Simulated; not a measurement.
# Ge2Au2, r2SCAN: a self-consistent calculation at fixed positions

Program: an electronic-structure code (development build), plane waves with its own PAW datasets. The cell is a known structure type with other elements put in, then strained and with its atoms displaced. It was generated, and needn't be a real material.

## Input

Lengths are in Å, energies in eV and positions fractional. Keys for the starting density, mixing and convergence are left out.

```yaml
crystal:
  lattice:
    - [-0.009865, 3.391064, 0.08577]
    - [3.906271, -1.706782, -0.023076]
    - [1.58634, -0.145581, -5.710529]
  atoms:
    - { symbol: Ge, position: [0.076527, 0.275585, 0.251312] }
    - { symbol: Ge, position: [0.829641, 0.686967, 0.734152] }
    - { symbol: Au, position: [0.464687, 0.932342, 0.478002] }
    - { symbol: Au, position: [0.96637, 0.047868, 0.950334] }
kpoints:
  mp_grid: { grid: [6, 5, 3], shift: [0.5, 0.5, 0.5] }
magnetization:
  spin_polarized: false
scf:
  occupations: { method: fermi_dirac, width: 0.1031 }
  lower_state_search: "off"
hamiltonian:
  pseudopotentials: { kind: paw }
  xc: r2scan
basis:
  ecutwfc: 500
```

## Result

- Free energy: -34928.9283 eV per cell, -8732.2321 eV per atom (its zero depends on the PAW datasets)
- Energy extrapolated to zero smearing: -34928.8997 eV per cell
- Valence electrons: 66
- k-points at the start of the run: 45
- Spin: not polarised

Electrons near each atom are the smooth valence density's integral over a sphere (radii in Å: Ge 1.40, Au 1.40). The spheres may overlap, only waves up to 11 Å⁻¹ are summed, and the values aren't ionic charges.

| Atom | Electrons |
|---|---|
| Ge 1 | 13.51 |
| Ge 2 | 13.72 |
| Au 3 | 18.39 |
| Au 4 | 18.28 |

Long-wave Fourier components of the smooth valence density, as its integral over the cell times exp(-iG·r), in electrons:

| h k l | d, Å | Re | Im |
|---|---|---|---|
| 0 0 1 | 5.713 | -1.93 | 2.73 |
| 0 1 0 | 3.764 | 19.9 | 0.91 |
| 0 1 1 | 3.609 | -17.6 | -10.2 |
| 1 0 0 | 3.098 | 13.4 | 3.99 |
| 1 -1 0 | 3.081 | 7.91 | 9.94 |
| 1 -1 -1 | 2.903 | 4.94 | -3.79 |
| 0 0 2 | 2.857 | 1.38 | 7.89 |
| 0 1 -1 | 2.821 | 16.6 | -8.17 |
| 1 0 1 | 2.798 | 6.96 | 4.78 |
| 1 0 -1 | 2.655 | 32.1 | 2.67 |
| 0 1 2 | 2.633 | 24.2 | 11.3 |
| 1 -1 1 | 2.553 | 31.2 | 9.91 |
| 1 -1 -2 | 2.275 | -5.19 | 2.48 |
| 1 0 2 | 2.169 | -10.8 | -1.55 |

This state isn't known to be the ground state.
